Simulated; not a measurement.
# SrI3Mg, CAM-B3LYP: a self-consistent calculation at fixed positions

Program: an electronic-structure code (development build), plane waves with its own PAW datasets. The cell is a known structure type with other elements put in, at an estimated volume. It was generated, and needn't be a real material.

## Input

Lengths are in Å, energies in eV and positions fractional. Keys for the starting density, mixing and convergence are left out.

```yaml
crystal:
  lattice:
    - [0.0, 5.264243, 0.0]
    - [5.264243, 0.0, 0.0]
    - [2.632122, 2.632122, -7.088403]
  atoms:
    - { symbol: Sr, position: [0.0, 0.0, 0.0] }
    - { symbol: I, position: [0.6108, 0.6108, 0.7784] }
    - { symbol: I, position: [0.3892, 0.3892, 0.2216] }
    - { symbol: I, position: [0.75, 0.25, 0.5] }
    - { symbol: Mg, position: [0.25, 0.75, 0.5] }
kpoints:
  mp_grid: { grid: [2, 2, 2], shift: [0, 0, 0] }
magnetization:
  spin_polarized: false
scf:
  occupations: { method: fermi_dirac }
hamiltonian:
  pseudopotentials: { kind: paw }
  xc: cam_b3lyp
basis:
  ecutwfc: 420
```

## Result

The hybrid ran on the mesh above. Its free energy and density were then corrected to a 4×4×3 mesh, by adding the change that a BLYP run showed between the two meshes.

- Free energy: -28095.1335 eV per cell, -5619.0267 eV per atom (its zero depends on the PAW datasets)
- Valence electrons: 71
- k-points at the start of the run: 4
- Spin: not polarised

Electrons near each atom are the smooth valence density's integral over a sphere (radii in Å: Sr 1.40, I 1.40, Mg 1.40). The spheres may overlap, only waves up to 11 Å⁻¹ are summed, and the values aren't ionic charges.

| Atom | Electrons |
|---|---|
| Sr 1 | 7.80 |
| I 2 | 15.15 |
| I 3 | 15.15 |
| I 4 | 15.21 |
| Mg 5 | 8.57 |

Long-wave Fourier components of the smooth valence density, as its integral over the cell times exp(-iG·r), in electrons:

| h k l | d, Å | Re | Im |
|---|---|---|---|
| 0 0 1 | 7.088 | -11.0 | 0.00 |
| 0 1 1 | 4.935 | -14.5 | 5.59 |
| 1 0 1 | 4.935 | -14.5 | -5.59 |
| 0 1 0 | 4.935 | -14.5 | -5.59 |
| 1 0 0 | 4.935 | -14.5 | 5.59 |
| 1 1 1 | 3.722 | 9.83 | 0.00 |
| 1 -1 0 | 3.722 | 9.83 | 0.00 |
| 0 0 2 | 3.544 | 2.77 | 0.00 |
| 0 1 2 | 3.517 | 16.7 | -4.04 |
| 1 0 2 | 3.517 | 16.7 | 4.04 |
| 0 1 -1 | 3.517 | 16.7 | 4.04 |
| 1 0 -1 | 3.517 | 16.7 | -4.04 |
| 1 1 2 | 3.296 | 27.2 | 0.00 |
| 1 -1 1 | 3.296 | 27.2 | 0.00 |

This state isn't known to be the ground state.
